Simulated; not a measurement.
# Ba2O6NH3, PBE with spin-orbit coupling: a self-consistent calculation at fixed positions

Program: an electronic-structure code (development build), plane waves with its own PAW datasets. The cell is strained, with displaced atoms. It was generated, and needn't be a real material.

## Input

Lengths are in Å, energies in eV and positions fractional. Keys for the starting density, mixing and convergence are left out.

```yaml
crystal:
  lattice:
    - [3.540049, 5.916756, 0.124643]
    - [-3.406813, 5.839832, -0.025781]
    - [0.08282, 0.031426, 3.646959]
  atoms:
    - { symbol: Ba, position: [0.329177, 0.337277, 0.984785] }
    - { symbol: Ba, position: [0.664664, 0.670313, 0.997126] }
    - { symbol: O, position: [0.178162, 0.993793, 0.010411] }
    - { symbol: O, position: [0.008531, 0.818149, 0.004343] }
    - { symbol: O, position: [0.819122, 0.179949, 0.00377] }
    - { symbol: "N", position: [0.998476, 0.006233, 0.997899] }
    - { symbol: O, position: [0.464444, 0.5408, 0.483037] }
    - { symbol: O, position: [0.548216, 0.005104, 0.517127] }
    - { symbol: O, position: [0.999335, 0.444153, 0.508108] }
    - { symbol: H, position: [0.316934, 0.685363, 0.496721] }
    - { symbol: H, position: [0.68659, 0.999213, 0.506037] }
    - { symbol: H, position: [0.001874, 0.312549, 0.504929] }
kpoints:
  mp_grid: { grid: [3, 3, 5], shift: [0.5, 0.5, 0.5] }
magnetization:
  noncollinear: true
  spin_orbit: true
scf:
  occupations: { method: fermi_dirac }
hamiltonian:
  pseudopotentials: { kind: paw_fr }
  xc: pbe
basis:
  ecutwfc: 420
```

## Result

- Free energy: -15747.6751 eV per cell, -1312.3063 eV per atom (its zero depends on the PAW datasets)
- Energy extrapolated to zero smearing: -15747.6751 eV per cell
- Valence electrons: 64
- k-points at the start of the run: 23
- Spin: spinor wavefunctions, with every site's spin moment under 0.01 μB

Electrons near each atom are the smooth valence density's integral over a sphere (radii in Å: Ba 1.40, O 0.95, N 1.02, H 0.66). The spheres may overlap, only waves up to 11 Å⁻¹ are summed, and the values aren't ionic charges.

| Atom | Electrons |
|---|---|
| Ba 1 | 7.42 |
| Ba 2 | 7.42 |
| O 3 | 6.11 |
| O 4 | 6.04 |
| O 5 | 6.04 |
| N 6 | 7.09 |
| O 7 | 5.80 |
| O 8 | 5.88 |
| O 9 | 5.93 |
| H 10 | 0.96 |
| H 11 | 1.16 |
| H 12 | 1.33 |

Long-wave Fourier components of the smooth valence density, as its integral over the cell times exp(-iG·r), in electrons:

| h k l | d, Å | Re | Im |
|---|---|---|---|
| 1 0 0 | 6.034 | 2.14 | 0.11 |
| 0 1 0 | 5.920 | 2.10 | -0.44 |
| 1 1 0 | 5.877 | 2.68 | -0.33 |
| 0 0 1 | 3.644 | 10.5 | 0.29 |
| 1 -1 0 | 3.470 | 6.66 | 2.22 |
| 2 1 0 | 3.444 | 7.07 | -2.50 |
| 1 2 0 | 3.380 | 6.71 | 2.83 |
| 1 0 1 | 3.186 | 11.9 | -0.84 |
| 0 1 -1 | 3.145 | 11.3 | 0.59 |
| 1 1 1 | 3.120 | 11.7 | -1.47 |
| 1 1 -1 | 3.075 | 12.6 | 1.92 |
| 0 1 1 | 3.063 | 12.3 | 1.00 |
| 1 0 -1 | 3.057 | 12.2 | -0.42 |
| 2 0 0 | 3.017 | 10.4 | -1.26 |

This state isn't known to be the ground state.
